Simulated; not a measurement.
# Cd2Ir2S4Cs2, r2SCAN: a self-consistent calculation at fixed positions

Program: an electronic-structure code (development build), plane waves with its own PAW datasets. The cell is a known structure type with other elements put in, then strained and with its atoms displaced. It was generated, and needn't be a real material.

## Input

Lengths are in Å, energies in eV and positions fractional. Keys for the starting density, mixing and convergence are left out.

```yaml
crystal:
  lattice:
    - [6.698796, 0.092251, -0.088444]
    - [3.250923, -7.127527, -0.018914]
    - [0.081104, 0.02174, -6.094786]
  atoms:
    - { symbol: Cd, position: [0.739782, 0.99751, 0.506198] }
    - { symbol: Cd, position: [0.261567, 0.977617, 0.520546] }
    - { symbol: Ir, position: [0.49131, 0.018194, 0.981253] }
    - { symbol: Ir, position: [0.017434, 0.975838, 0.971318] }
    - { symbol: S, position: [0.614216, 0.772647, 0.701975] }
    - { symbol: S, position: [0.86918, 0.235045, 0.705014] }
    - { symbol: S, position: [0.394889, 0.215747, 0.276694] }
    - { symbol: S, position: [0.105509, 0.773179, 0.299195] }
    - { symbol: Cs, position: [0.273871, 0.472852, 0.800401] }
    - { symbol: Cs, position: [0.752597, 0.491021, 0.226487] }
kpoints:
  mp_grid: { grid: [3, 3, 3], shift: [0.5, 0.5, 0.0] }
magnetization:
  spin_polarized: false
scf:
  occupations: { method: fermi_dirac }
  lower_state_search: "off"
hamiltonian:
  pseudopotentials: { kind: paw }
  xc: r2scan
total_charge: -2
basis:
  ecutwfc: 500
```

## Result

- Free energy: -55416.9092 eV per cell, -5541.6909 eV per atom (its zero depends on the PAW datasets)
- Energy extrapolated to zero smearing: -55416.8130 eV per cell
- Valence electrons: 118
- k-points at the start of the run: 14
- Spin: not polarised

Electrons near each atom are the smooth valence density's integral over a sphere (radii in Å: Cd 1.40, Ir 1.40, S 1.32, Cs 1.40). The spheres may overlap, only waves up to 11 Å⁻¹ are summed, and the values aren't ionic charges.

| Atom | Electrons |
|---|---|
| Cd 1 | 18.72 |
| Cd 2 | 18.68 |
| Ir 3 | 15.92 |
| Ir 4 | 15.76 |
| S 5 | 5.44 |
| S 6 | 5.35 |
| S 7 | 5.46 |
| S 8 | 5.36 |
| Cs 9 | 6.73 |
| Cs 10 | 6.72 |

Long-wave Fourier components of the smooth valence density, as its integral over the cell times exp(-iG·r), in electrons:

| h k l | d, Å | Re | Im |
|---|---|---|---|
| 0 1 0 | 7.171 | 56.3 | 1.85 |
| 1 0 0 | 6.131 | -3.75 | -1.59 |
| 0 0 1 | 6.093 | -8.27 | 7.12 |
| 1 1 0 | 6.004 | -0.09 | 1.87 |
| 0 1 -1 | 4.659 | -9.38 | -9.58 |
| 0 1 1 | 4.628 | -9.29 | 3.38 |
| 1 0 1 | 4.381 | 2.60 | -3.93 |
| 1 1 1 | 4.322 | 1.54 | 3.30 |
| 1 0 -1 | 4.265 | 0.40 | -3.17 |
| 1 1 -1 | 4.233 | -2.08 | 1.15 |
| 1 -1 0 | 3.942 | -3.93 | -5.92 |
| 1 2 0 | 3.841 | 1.66 | 4.83 |
| 0 2 0 | 3.586 | 46.0 | 7.11 |
| 2 1 0 | 3.348 | 13.2 | -2.50 |

This state isn't known to be the ground state.
